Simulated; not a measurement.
# B2O6Li2Cd2, a composed functional: a self-consistent calculation at fixed positions

Program: an electronic-structure code (development build), plane waves with its own PAW datasets. The cell is strained, with displaced atoms. It was generated, and needn't be a real material.

## Input

Lengths are in Å, energies in eV and positions fractional. Keys for the starting density, mixing and convergence are left out.

```yaml
crystal:
  lattice:
    - [1.965289, 3.988929, 2.598869]
    - [6.051132, -0.037412, 0.054998]
    - [-0.080705, 0.23318, -5.322512]
  atoms:
    - { symbol: B, position: [0.202884, 0.714267, 0.945541] }
    - { symbol: B, position: [0.778489, 0.265861, 0.05172] }
    - { symbol: O, position: [0.336671, 0.822075, 0.825293] }
    - { symbol: O, position: [0.630106, 0.19775, 0.159475] }
    - { symbol: O, position: [0.273708, 0.681698, 0.231969] }
    - { symbol: O, position: [0.721506, 0.307805, 0.787716] }
    - { symbol: Li, position: [0.43797, 0.323082, 0.36673] }
    - { symbol: Li, position: [0.548933, 0.678321, 0.616017] }
    - { symbol: Cd, position: [0.151905, 0.239065, 0.765098] }
    - { symbol: Cd, position: [0.853408, 0.755409, 0.278193] }
    - { symbol: O, position: [0.021188, 0.340092, 0.27528] }
    - { symbol: O, position: [0.921195, 0.694909, 0.689884] }
kpoints:
  mp_grid: { grid: [5, 4, 4], shift: [0.0, 0.5, 0.0] }
magnetization:
  spin_polarized: false
scf:
  occupations: { method: fermi_dirac }
  lower_state_search: "off"
hamiltonian:
  pseudopotentials: { kind: paw }
  xc: { exchange: pbe, correlation: lda }
basis:
  ecutwfc: 420
```

## Result

- Free energy: -20812.6650 eV per cell, -1734.3888 eV per atom (its zero depends on the PAW datasets)
- Energy extrapolated to zero smearing: -20812.6650 eV per cell
- Valence electrons: 88
- k-points at the start of the run: 40
- Spin: not polarised

Electrons near each atom are the smooth valence density's integral over a sphere (radii in Å: B 1.15, O 0.95, Li 1.40, Cd 1.40). The spheres may overlap, only waves up to 11 Å⁻¹ are summed, and the values aren't ionic charges.

| Atom | Electrons |
|---|---|
| B 1 | 4.59 |
| B 2 | 5.58 |
| O 3 | 5.82 |
| O 4 | 5.95 |
| O 5 | 5.90 |
| O 6 | 5.98 |
| Li 7 | 3.99 |
| Li 8 | 4.13 |
| Cd 9 | 18.67 |
| Cd 10 | 18.76 |
| O 11 | 5.81 |
| O 12 | 5.84 |

Long-wave Fourier components of the smooth valence density, as its integral over the cell times exp(-iG·r), in electrons:

| h k l | d, Å | Re | Im |
|---|---|---|---|
| 0 1 0 | 5.489 | -6.09 | 0.11 |
| 0 0 1 | 4.598 | 3.38 | -0.14 |
| 1 0 -1 | 4.341 | -22.9 | -2.99 |
| 1 1 0 | 4.260 | -12.9 | 0.54 |
| 1 0 0 | 4.110 | 17.2 | 0.72 |
| 1 1 -1 | 3.944 | -15.2 | -2.54 |
| 0 1 1 | 3.917 | 22.3 | -3.96 |
| 0 1 -1 | 3.231 | -14.4 | -8.49 |
| 1 -1 -1 | 3.040 | -5.43 | -0.66 |
| 1 2 0 | 2.918 | -15.0 | -0.91 |
| 1 -1 0 | 2.777 | 5.11 | -2.22 |
| 0 2 0 | 2.744 | -46.6 | 0.46 |
| 1 1 1 | 2.667 | 27.3 | -1.91 |
| 1 0 -2 | 2.658 | -21.8 | -2.40 |

This state isn't known to be the ground state.
